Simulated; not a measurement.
# Pb2I4, r2SCAN: a self-consistent calculation at fixed positions

Program: an electronic-structure code (development build), plane waves with its own PAW datasets. The cell is a known structure type with other elements put in, at an estimated volume. It was generated, and needn't be a real material. It carries a charge of -1 e.

## Input

Lengths are in Å, energies in eV and positions fractional. Keys for the starting density, mixing and convergence are left out.

```yaml
crystal:
  lattice:
    - [4.381345, 0.0, 0.0]
    - [0.0, 4.381345, 0.0]
    - [0.0, 0.0, 12.36589]
  atoms:
    - { symbol: Pb, position: [0.25, 0.75, 0.25], spin: 0.1667 }
    - { symbol: Pb, position: [0.75, 0.25, 0.75], spin: 0.1667 }
    - { symbol: I, position: [0.25, 0.25, 0.3915], spin: 0.1667 }
    - { symbol: I, position: [0.25, 0.25, 0.8915], spin: 0.1667 }
    - { symbol: I, position: [0.75, 0.75, 0.6085], spin: 0.1667 }
    - { symbol: I, position: [0.75, 0.75, 0.1085], spin: 0.1667 }
kpoints:
  mp_grid: { grid: [4, 4, 2], shift: [0.5, 0.5, 0.5] }
magnetization:
  spin_polarized: true
scf:
  occupations: { method: fermi_dirac, width: 0.0525 }
hamiltonian:
  pseudopotentials: { kind: paw }
  xc: r2scan
basis:
  ecutwfc: 500
total_charge: -1.0
```

## Result

- Free energy: -53945.9718 eV per cell, -8990.9953 eV per atom (its zero depends on the PAW datasets)
- Energy extrapolated to zero smearing: -53945.9517 eV per cell
- Valence electrons: 97
- k-points at the start of the run: 3
- Spin: collinear, with every site's spin moment under 0.01 μB

Electrons near each atom are the smooth valence density's integral over a sphere (radii in Å: Pb 1.40, I 1.40). The spheres may overlap, only waves up to 11 Å⁻¹ are summed, and the values aren't ionic charges.

| Atom | Electrons |
|---|---|
| Pb 1 | 12.21 |
| Pb 2 | 12.21 |
| I 3 | 15.24 |
| I 4 | 15.24 |
| I 5 | 15.24 |
| I 6 | 15.24 |

Long-wave Fourier components of the smooth valence density, as the integral over the cell of the density times exp(-iG·r), in electrons:

| h k l | d, Å | Re | Im |
|---|---|---|---|
| 0 0 2 | 6.183 | -11.2 | 0.00 |
| 0 1 1 | 4.130 | 19.4 | 0.00 |
| 0 1 -1 | 4.130 | -19.4 | 0.00 |
| 1 0 1 | 4.130 | -19.4 | 0.00 |
| 1 0 -1 | 4.130 | 19.4 | 0.00 |
| 0 1 2 | 3.575 | 45.4 | 0.00 |
| 0 1 -2 | 3.575 | -45.4 | 0.00 |
| 1 0 2 | 3.575 | 45.4 | 0.00 |
| 1 0 -2 | 3.575 | -45.4 | 0.00 |
| 1 1 0 | 3.098 | -26.1 | 0.00 |
| 1 -1 0 | 3.098 | 26.1 | 0.00 |
| 0 0 4 | 3.091 | -22.8 | 0.00 |
| 0 1 3 | 3.002 | -15.0 | 0.00 |
| 0 1 -3 | 3.002 | 15.0 | 0.00 |

This state isn't known to be the ground state.
